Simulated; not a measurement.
# Br4Be2, PBE: a self-consistent calculation at fixed positions

Program: an electronic-structure code (development build), plane waves with its own PAW datasets. The cell is strained, with displaced atoms. It was generated, and needn't be a real material.

## Input

Lengths are in Å, energies in eV and positions fractional. Keys for the starting density, mixing and convergence are left out.

```yaml
crystal:
  lattice:
    - [0.00055, -0.006617, 5.401366]
    - [5.439641, -0.009318, 0.000552]
    - [2.710841, 5.070425, -2.706617]
  atoms:
    - { symbol: Br, position: [0.114682, 0.075723, 0.221002] }
    - { symbol: Br, position: [0.886073, 0.853472, 0.814028] }
    - { symbol: Br, position: [0.406326, 0.305433, 0.766683] }
    - { symbol: Br, position: [0.602495, 0.690155, 0.215761] }
    - { symbol: Be, position: [0.254232, 0.064575, 0.95981] }
    - { symbol: Be, position: [0.735647, 0.012415, 0.98734] }
kpoints:
  mp_grid: { grid: [4, 4, 4], shift: [0.0, 0.0, 0.5] }
magnetization:
  spin_polarized: false
scf:
  occupations: { method: fermi_dirac }
  lower_state_search: "off"
hamiltonian:
  pseudopotentials: { kind: paw }
  xc: pbe
basis:
  ecutwfc: 420
```

## Result

- Free energy: -11322.6220 eV per cell, -1887.1037 eV per atom (its zero depends on the PAW datasets)
- Energy extrapolated to zero smearing: -11322.6220 eV per cell
- Valence electrons: 32
- k-points at the start of the run: 32
- Spin: not polarised

Electrons near each atom are the smooth valence density's integral over a sphere (radii in Å: Br 1.40, Be 1.31). The spheres may overlap, only waves up to 11 Å⁻¹ are summed, and the values aren't ionic charges.

| Atom | Electrons |
|---|---|
| Br 1 | 6.26 |
| Br 2 | 6.22 |
| Br 3 | 6.44 |
| Br 4 | 6.23 |
| Be 5 | 2.72 |
| Be 6 | 3.07 |

Long-wave Fourier components of the smooth valence density, as its integral over the cell times exp(-iG·r), in electrons:

| h k l | d, Å | Re | Im |
|---|---|---|---|
| 0 0 1 | 5.072 | 7.04 | 0.06 |
| 0 1 0 | 4.801 | 6.18 | 1.20 |
| 0 1 1 | 4.787 | 6.91 | 0.07 |
| 1 0 -1 | 4.772 | 1.14 | 1.50 |
| 1 0 0 | 4.763 | -0.73 | 0.28 |
| 1 1 0 | 3.833 | -1.24 | 0.42 |
| 1 -1 -1 | 3.832 | -0.88 | 0.06 |
| 1 1 -1 | 3.064 | 10.7 | 1.69 |
| 1 -1 0 | 3.059 | 10.8 | -1.41 |
| 1 -1 -2 | 3.057 | -10.6 | 0.93 |
| 1 1 1 | 3.052 | -11.4 | -0.79 |
| 0 1 -1 | 2.876 | -0.24 | 1.19 |
| 1 0 -2 | 2.869 | 1.50 | -0.52 |
| 0 1 2 | 2.867 | -0.97 | 0.47 |

This state isn't known to be the ground state.
